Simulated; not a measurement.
# Sr2P, r2SCAN: a self-consistent calculation at fixed positions

Program: an electronic-structure code (development build), plane waves with its own PAW datasets. The cell is a known structure type with other elements put in, at an estimated volume. It was generated, and needn't be a real material.

## Input

Lengths are in Å, energies in eV and positions fractional. Keys for the starting density, mixing and convergence are left out.

```yaml
crystal:
  lattice:
    - [2.031048, 3.517877, 0.0]
    - [-2.031048, 3.517877, 0.0]
    - [-2.031048, 1.172622, 7.082433]
  atoms:
    - { symbol: Sr, position: [0.26631, 0.46738, 0.79893] }
    - { symbol: Sr, position: [0.73369, 0.53262, 0.20107] }
    - { symbol: P, position: [0.0, 0.0, 0.9999] }
kpoints:
  mp_grid: { grid: [5, 5, 3], shift: [0.0, 0.0, 0.5] }
magnetization:
  spin_polarized: false
scf:
  occupations: { method: fermi_dirac }
  lower_state_search: "off"
hamiltonian:
  pseudopotentials: { kind: paw }
  xc: r2scan
basis:
  ecutwfc: 500
```

## Result

- Free energy: -7871.3911 eV per cell, -2623.7970 eV per atom (its zero depends on the PAW datasets)
- Energy extrapolated to zero smearing: -7871.3632 eV per cell
- Valence electrons: 25
- k-points at the start of the run: 24
- Spin: not polarised

Electrons near each atom are the smooth valence density's integral over a sphere (radii in Å: Sr 1.40, P 1.39). The spheres may overlap, only waves up to 11 Å⁻¹ are summed, and the values aren't ionic charges.

| Atom | Electrons |
|---|---|
| Sr 1 | 8.19 |
| Sr 2 | 8.19 |
| P 3 | 4.87 |

Long-wave Fourier components of the smooth valence density, as its integral over the cell times exp(-iG·r), in electrons:

| h k l | d, Å | Re | Im |
|---|---|---|---|
| 0 0 1 | 7.082 | 9.49 | 0.00 |
| 0 0 2 | 3.541 | -6.23 | 0.00 |
| 0 1 1 | 3.471 | 1.51 | 0.00 |
| 1 0 0 | 3.471 | 1.51 | 0.00 |
| 1 1 0 | 3.471 | 1.51 | 0.00 |
| 0 1 0 | 3.340 | -7.85 | 0.00 |
| 1 0 -1 | 3.340 | -7.85 | 0.00 |
| 1 1 1 | 3.340 | -7.85 | 0.00 |
| 1 0 1 | 2.933 | 10.2 | 0.00 |
| 1 1 -1 | 2.933 | 10.2 | 0.00 |
| 0 1 2 | 2.933 | 10.2 | 0.00 |
| 0 1 -1 | 2.710 | -2.62 | 0.00 |
| 1 1 2 | 2.710 | -2.62 | 0.00 |
| 1 0 -2 | 2.710 | -2.62 | 0.00 |

This state isn't known to be the ground state.
